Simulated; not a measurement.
# Li2Nb2O4, PBE: a self-consistent calculation at fixed positions

Program: an electronic-structure code (development build), plane waves with its own PAW datasets. The cell is strained, with displaced atoms. It was generated, and needn't be a real material.

## Input

Lengths are in Å, energies in eV and positions fractional. Keys for the starting density, mixing and convergence are left out.

```yaml
crystal:
  lattice:
    - [1.488529, 2.556438, 0.013544]
    - [-1.412032, 2.512272, -0.017799]
    - [0.112226, -0.008796, 10.430098]
  atoms:
    - { symbol: Li, position: [0.956573, 0.007556, 0.009282] }
    - { symbol: Li, position: [0.00569, 0.988443, 0.507946] }
    - { symbol: Nb, position: [0.29274, 0.380743, 0.761561] }
    - { symbol: Nb, position: [0.559793, 0.639936, 0.265917] }
    - { symbol: O, position: [0.370243, 0.29434, 0.116367] }
    - { symbol: O, position: [0.683227, 0.693273, 0.621252] }
    - { symbol: O, position: [0.288104, 0.404407, 0.380086] }
    - { symbol: O, position: [0.665485, 0.66525, 0.871453] }
kpoints:
  mp_grid: { grid: [7, 7, 2], shift: [0.5, 0.5, 0.0] }
magnetization:
  spin_polarized: false
scf:
  occupations: { method: methfessel_paxton, width: 0.1348 }
  lower_state_search: "off"
hamiltonian:
  pseudopotentials: { kind: paw }
  xc: pbe
basis:
  ecutwfc: 420
```

## Result

- Free energy: -11790.3954 eV per cell, -1473.7994 eV per atom (its zero depends on the PAW datasets)
- Energy extrapolated to zero smearing: -11790.3956 eV per cell
- Valence electrons: 56
- k-points at the start of the run: 50
- Spin: not polarised

Electrons near each atom are the smooth valence density's integral over a sphere (radii in Å: Li 1.40, Nb 1.40, O 0.95). The spheres may overlap, only waves up to 11 Å⁻¹ are summed, and the values aren't ionic charges.

| Atom | Electrons |
|---|---|
| Li 1 | 3.55 |
| Li 2 | 3.57 |
| Nb 3 | 11.96 |
| Nb 4 | 12.21 |
| O 5 | 5.69 |
| O 6 | 5.70 |
| O 7 | 5.92 |
| O 8 | 5.85 |

Long-wave Fourier components of the smooth valence density, as its integral over the cell times exp(-iG·r), in electrons:

| h k l | d, Å | Re | Im |
|---|---|---|---|
| 0 0 1 | 10.428 | -0.42 | 0.38 |
| 0 0 2 | 5.214 | -14.2 | 2.84 |
| 0 0 3 | 3.476 | 0.40 | -1.02 |
| 0 0 4 | 2.607 | -1.56 | -5.91 |
| 1 0 0 | 2.550 | -10.4 | -2.54 |
| 1 1 0 | 2.534 | -5.44 | 1.06 |
| 1 0 1 | 2.487 | -3.40 | 3.80 |
| 0 1 0 | 2.484 | -11.3 | 1.56 |
| 1 0 -1 | 2.467 | 0.98 | -3.02 |
| 1 1 -1 | 2.463 | 0.44 | 5.72 |
| 1 1 1 | 2.461 | -0.78 | -4.53 |
| 0 1 -1 | 2.427 | 2.44 | -2.33 |
| 0 1 1 | 2.406 | -0.06 | -2.28 |
| 1 0 2 | 2.307 | 9.78 | 2.52 |

This state isn't known to be the ground state.
